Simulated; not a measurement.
# O4K2Mn2, PBE: a self-consistent calculation at fixed positions

Program: an electronic-structure code (development build), plane waves with its own PAW datasets. The cell is a known structure type with other elements put in, then strained and with its atoms displaced. It was generated, and needn't be a real material.

## Input

Lengths are in Å, energies in eV and positions fractional. Keys for the starting density, mixing and convergence are left out.

```yaml
crystal:
  lattice:
    - [3.149751, -0.0161, 0.034885]
    - [-0.035692, 7.064286, 0.024058]
    - [0.058386, 0.018163, 5.380893]
  atoms:
    - { symbol: O, position: [0.262901, 0.172028, 0.752119] }
    - { symbol: O, position: [0.782028, 0.829877, 0.219029] }
    - { symbol: K, position: [0.261734, 0.121799, 0.248466] }
    - { symbol: K, position: [0.773317, 0.86902, 0.756623] }
    - { symbol: O, position: [0.263132, 0.59027, 0.747584] }
    - { symbol: O, position: [0.759399, 0.419028, 0.259807] }
    - { symbol: Mn, position: [0.227796, 0.605583, 0.244584], spin: 4.5, spin_axis: [0.01085, 0.00338, 0.99994] }
    - { symbol: Mn, position: [0.755425, 0.382577, 0.748633], spin: -4.5, spin_axis: [0.01085, 0.00338, 0.99994] }
kpoints:
  mp_grid: { grid: [6, 3, 4], shift: [0.5, 0.0, 0.5] }
magnetization:
  noncollinear: true
  spin_orbit: false
scf:
  occupations: { method: methfessel_paxton, width: 0.0199 }
hamiltonian:
  pseudopotentials: { kind: paw }
  xc: pbe
total_charge: -1
basis:
  ecutwfc: 420
```

## Result

- Free energy: -13135.9902 eV per cell, -1641.9988 eV per atom (its zero depends on the PAW datasets)
- Energy extrapolated to zero smearing: -13135.9900 eV per cell
- Valence electrons: 73
- k-points at the start of the run: 36
- Spin: spinor wavefunctions
- Total spin moment of the cell: about (0.0, 0.0, -0.1) μB

Electrons near each atom are the smooth valence density's integral over a sphere (radii in Å: O 0.95, K 1.40, Mn 1.40). The spheres may overlap, only waves up to 11 Å⁻¹ are summed, and the values aren't ionic charges. The spin moments are the program's own, under a smooth weight round each atom that overlaps its neighbours', so an atom can show some of a neighbour's spin and they needn't add up to the total.

| Atom | Electrons | Spin moment (x, y, z), μB |
|---|---|---|
| O 1 | 5.60 | 0.00, 0.00, -0.21 |
| O 2 | 5.59 | 0.00, 0.00, 0.16 |
| K 3 | 7.99 | 0.00, 0.00, 0.00 |
| K 4 | 8.02 | 0.00, 0.00, 0.00 |
| O 5 | 5.59 | 0.00, 0.00, -0.12 |
| O 6 | 5.63 | 0.00, 0.00, 0.23 |
| Mn 7 | 14.20 | 0.04, 0.01, 3.79 |
| Mn 8 | 14.09 | -0.04, -0.01, -3.85 |

Long-wave Fourier components of the smooth valence density, as its integral over the cell times exp(-iG·r), in electrons:

| h k l | d, Å | Re | Im |
|---|---|---|---|
| 0 1 0 | 7.064 | -14.4 | -0.17 |
| 0 0 1 | 5.380 | 1.45 | 0.14 |
| 0 1 1 | 4.294 | 11.1 | 1.89 |
| 0 1 -1 | 4.266 | -9.35 | 1.02 |
| 0 2 0 | 3.532 | 2.76 | 0.07 |
| 1 0 0 | 3.149 | 2.68 | -0.01 |
| 0 2 1 | 2.962 | -15.2 | -2.41 |
| 0 2 -1 | 2.943 | 14.0 | 2.89 |
| 1 -1 0 | 2.887 | -3.48 | -2.13 |
| 1 1 0 | 2.865 | 1.92 | 2.24 |
| 1 0 1 | 2.744 | -11.6 | -1.52 |
| 1 0 -1 | 2.692 | 11.8 | 2.05 |
| 0 0 2 | 2.690 | -44.7 | -1.62 |
| 1 -1 1 | 2.563 | 4.73 | 1.60 |

This state isn't known to be the ground state.
